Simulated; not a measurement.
# EuNbO3, PBE: a self-consistent calculation at fixed positions

Program: an electronic-structure code (development build), plane waves with its own PAW datasets. The cell is strained, with displaced atoms. It was generated, and needn't be a real material.

## Input

Lengths are in Å, energies in eV and positions fractional. Keys for the starting density, mixing and convergence are left out.

```yaml
crystal:
  lattice:
    - [3.947331, 0.028361, 0.008852]
    - [0.028361, 4.224223, -0.02184]
    - [0.008852, -0.02184, 4.129297]
  atoms:
    - { symbol: Eu, position: [0.461205, 0.51731, 0.466738] }
    - { symbol: Nb, position: [0.998698, 0.997944, 0.02935] }
    - { symbol: O, position: [0.470094, 0.988639, 0.976677] }
    - { symbol: O, position: [0.98802, 0.511631, 0.023773] }
    - { symbol: O, position: [0.987545, 0.986204, 0.466264] }
kpoints:
  mp_grid: { grid: [5, 4, 4], shift: [0.0, 0.0, 0.0] }
magnetization:
  spin_polarized: false
scf:
  occupations: { method: fermi_dirac }
  lower_state_search: "off"
hamiltonian:
  pseudopotentials: { kind: paw }
  xc: pbe
basis:
  ecutwfc: 420
```

## Result

- Free energy: -15019.8169 eV per cell, -3003.9634 eV per atom (its zero depends on the PAW datasets)
- Energy extrapolated to zero smearing: -15019.4070 eV per cell
- Valence electrons: 48
- k-points at the start of the run: 42
- Spin: not polarised

Electrons near each atom are the smooth valence density's integral over a sphere (radii in Å: Eu 1.40, Nb 1.40, O 0.95). The spheres may overlap, only waves up to 11 Å⁻¹ are summed, and the values aren't ionic charges.

| Atom | Electrons |
|---|---|
| Eu 1 | 14.73 |
| Nb 2 | 12.27 |
| O 3 | 5.78 |
| O 4 | 5.69 |
| O 5 | 5.79 |

Long-wave Fourier components of the smooth valence density, as the integral over the cell of the density times exp(-iG·r), in electrons:

| h k l | d, Å | Re | Im |
|---|---|---|---|
| 0 1 0 | 4.224 | 1.93 | 2.68 |
| 0 0 1 | 4.129 | 2.08 | -5.30 |
| 1 0 0 | 3.947 | 2.31 | -2.99 |
| 0 1 -1 | 2.968 | 11.2 | -1.82 |
| 0 1 1 | 2.937 | 11.7 | 0.46 |
| 1 1 0 | 2.904 | 11.5 | 0.98 |
| 1 -1 0 | 2.864 | 10.8 | 1.99 |
| 1 0 1 | 2.860 | 10.7 | -0.08 |
| 1 0 -1 | 2.847 | 11.1 | 2.93 |
| 1 1 -1 | 2.380 | -13.9 | 0.81 |
| 1 1 1 | 2.371 | -12.8 | -5.73 |
| 1 -1 1 | 2.365 | -12.5 | -6.76 |
| 1 -1 -1 | 2.342 | -13.4 | -0.35 |
| 0 2 0 | 2.112 | 20.1 | -0.75 |

This state isn't known to be the ground state. Spin polarisation was switched off, and a magnetic state may lie much lower.
